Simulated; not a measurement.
# Gd2Mg4, PBE0: a self-consistent calculation at fixed positions

Program: an electronic-structure code (development build), plane waves with its own PAW datasets. The cell matches entry 1522432 of the Crystallography Open Database, at 1.023 times its volume per atom.

## Input

Lengths are in Å, energies in eV and positions fractional. Keys for the starting density, mixing and convergence are left out.

```yaml
crystal:
  lattice:
    - [0.0, 4.3202674, 4.3202674]
    - [4.3202674, 0.0, 4.3202674]
    - [4.3202674, 4.3202674, 0.0]
  atoms:
    - { symbol: Gd, position: [0.0, 0.0, 0.0], spin: 7.0 }
    - { symbol: Gd, position: [0.25, 0.25, 0.25], spin: 7.0 }
    - { symbol: Mg, position: [0.625, 0.625, 0.625], spin: 0.0 }
    - { symbol: Mg, position: [0.125, 0.625, 0.625], spin: 0.0 }
    - { symbol: Mg, position: [0.625, 0.625, 0.125], spin: 0.0 }
    - { symbol: Mg, position: [0.625, 0.125, 0.625], spin: 0.0 }
kpoints:
  mp_grid: { grid: [2, 2, 2], shift: [0, 0, 0] }
magnetization:
  spin_polarized: true
scf:
  occupations: { method: fermi_dirac, width: 0.0962 }
  lower_state_search: full
hamiltonian:
  pseudopotentials: { kind: paw }
  xc: pbe0
basis:
  ecutwfc: 420
```

## Result

The hybrid ran on the mesh above. Its free energy and density were then corrected to a 4×4×4 mesh, by adding the change that a PBE run showed between the two meshes.

- Free energy: -26364.1330 eV per cell, -4394.0222 eV per atom (its zero depends on the PAW datasets)
- Valence electrons: 76
- Spin: collinear
- Total spin moment of the cell: about 16.5 μB

Electrons near each atom are the smooth valence density's integral over a sphere (radii in Å: Gd 1.40, Mg 1.40). The spheres may overlap, only waves up to 11 Å⁻¹ are summed, and the values aren't ionic charges. The spin moments are the program's own, from other spheres that don't overlap.

| Atom | Electrons | Spin moment, μB |
|---|---|---|
| Gd 1 | 15.54 | 7.46 |
| Gd 2 | 15.54 | 7.46 |
| Mg 3 | 8.93 | 0.03 |
| Mg 4 | 8.93 | 0.01 |
| Mg 5 | 8.93 | 0.03 |
| Mg 6 | 8.93 | 0.01 |

Long-wave Fourier components of the smooth valence density, as its integral over the cell times exp(-iG·r), in electrons:

| h k l | d, Å | Re | Im |
|---|---|---|---|
| 0 0 1 | 4.989 | 2.08 | -2.08 |
| 0 1 0 | 4.989 | 2.11 | -2.11 |
| 1 0 0 | 4.989 | 2.11 | -2.11 |
| 1 1 1 | 4.989 | 2.08 | 2.08 |
| 1 1 0 | 4.320 | 0.00 | -0.07 |
| 0 1 -1 | 3.055 | 20.8 | 0.00 |
| 1 0 -1 | 3.055 | 20.8 | 0.00 |
| 1 1 2 | 3.055 | 20.7 | 0.00 |
| 1 2 1 | 3.055 | 20.8 | 0.00 |
| 1 -1 0 | 3.055 | 20.9 | 0.00 |
| 2 1 1 | 3.055 | 20.8 | 0.00 |
| 0 1 2 | 2.605 | 18.4 | 18.4 |
| 0 2 1 | 2.605 | 18.5 | 18.5 |
| 1 0 2 | 2.605 | 18.4 | 18.4 |

This state isn't known to be the ground state.
